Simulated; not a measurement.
# YPt3, a composed functional: a self-consistent calculation at fixed positions

Program: an electronic-structure code (development build), plane waves with its own PAW datasets. The cell is a known structure type with other elements put in, at an estimated volume. It was generated, and needn't be a real material.

## Input

Lengths are in Å, energies in eV and positions fractional. Keys for the starting density, mixing and convergence are left out.

```yaml
crystal:
  lattice:
    - [4.177136, 0.0, 0.0]
    - [0.0, 4.177136, 0.0]
    - [0.0, 0.0, 4.177136]
  atoms:
    - { symbol: "Y", position: [0.0, 0.0, 0.0] }
    - { symbol: Pt, position: [0.0, 0.5, 0.5] }
    - { symbol: Pt, position: [0.5, 0.0, 0.5] }
    - { symbol: Pt, position: [0.5, 0.5, 0.0] }
kpoints:
  mp_grid: { grid: [3, 3, 3], shift: [0, 0, 0] }
magnetization:
  spin_polarized: false
scf:
  occupations: { method: cold, width: 0.0164 }
hamiltonian:
  pseudopotentials: { kind: paw }
  xc: { exchange: pbesol, correlation: pbesol, exx: { coeff: 0.354 } }
basis:
  ecutwfc: 420
```

## Result

The hybrid ran on the mesh above. Its free energy and density were then corrected to a 4×4×4 mesh, by adding the change that a PBEsol run showed between the two meshes.

- Free energy: -41137.1429 eV per cell, -10284.2857 eV per atom (its zero depends on the PAW datasets)
- Valence electrons: 65
- k-points at the start of the run: 4
- Spin: not polarised

Electrons near each atom are the smooth valence density's integral over a sphere (radii in Å: Y 1.40, Pt 1.40). The spheres may overlap, only waves up to 11 Å⁻¹ are summed, and the values aren't ionic charges.

| Atom | Electrons |
|---|---|
| Y 1 | 8.94 |
| Pt 2 | 16.94 |
| Pt 3 | 16.94 |
| Pt 4 | 16.94 |

Long-wave Fourier components of the smooth valence density, as its integral over the cell times exp(-iG·r), in electrons:

| h k l | d, Å | Re | Im |
|---|---|---|---|
| 0 0 1 | 4.177 | -6.65 | 0.00 |
| 0 1 0 | 4.177 | -6.65 | 0.00 |
| 1 0 0 | 4.177 | -6.65 | 0.00 |
| 0 1 1 | 2.954 | -5.61 | 0.00 |
| 0 1 -1 | 2.954 | -5.61 | 0.00 |
| 1 0 1 | 2.954 | -5.61 | 0.00 |
| 1 0 -1 | 2.954 | -5.61 | 0.00 |
| 1 1 0 | 2.954 | -5.61 | 0.00 |
| 1 -1 0 | 2.954 | -5.61 | 0.00 |
| 1 1 1 | 2.412 | 29.3 | 0.00 |
| 1 1 -1 | 2.412 | 29.3 | 0.00 |
| 1 -1 1 | 2.412 | 29.3 | 0.00 |
| 1 -1 -1 | 2.412 | 29.3 | 0.00 |
| 0 0 2 | 2.089 | 23.6 | 0.00 |

This state isn't known to be the ground state.
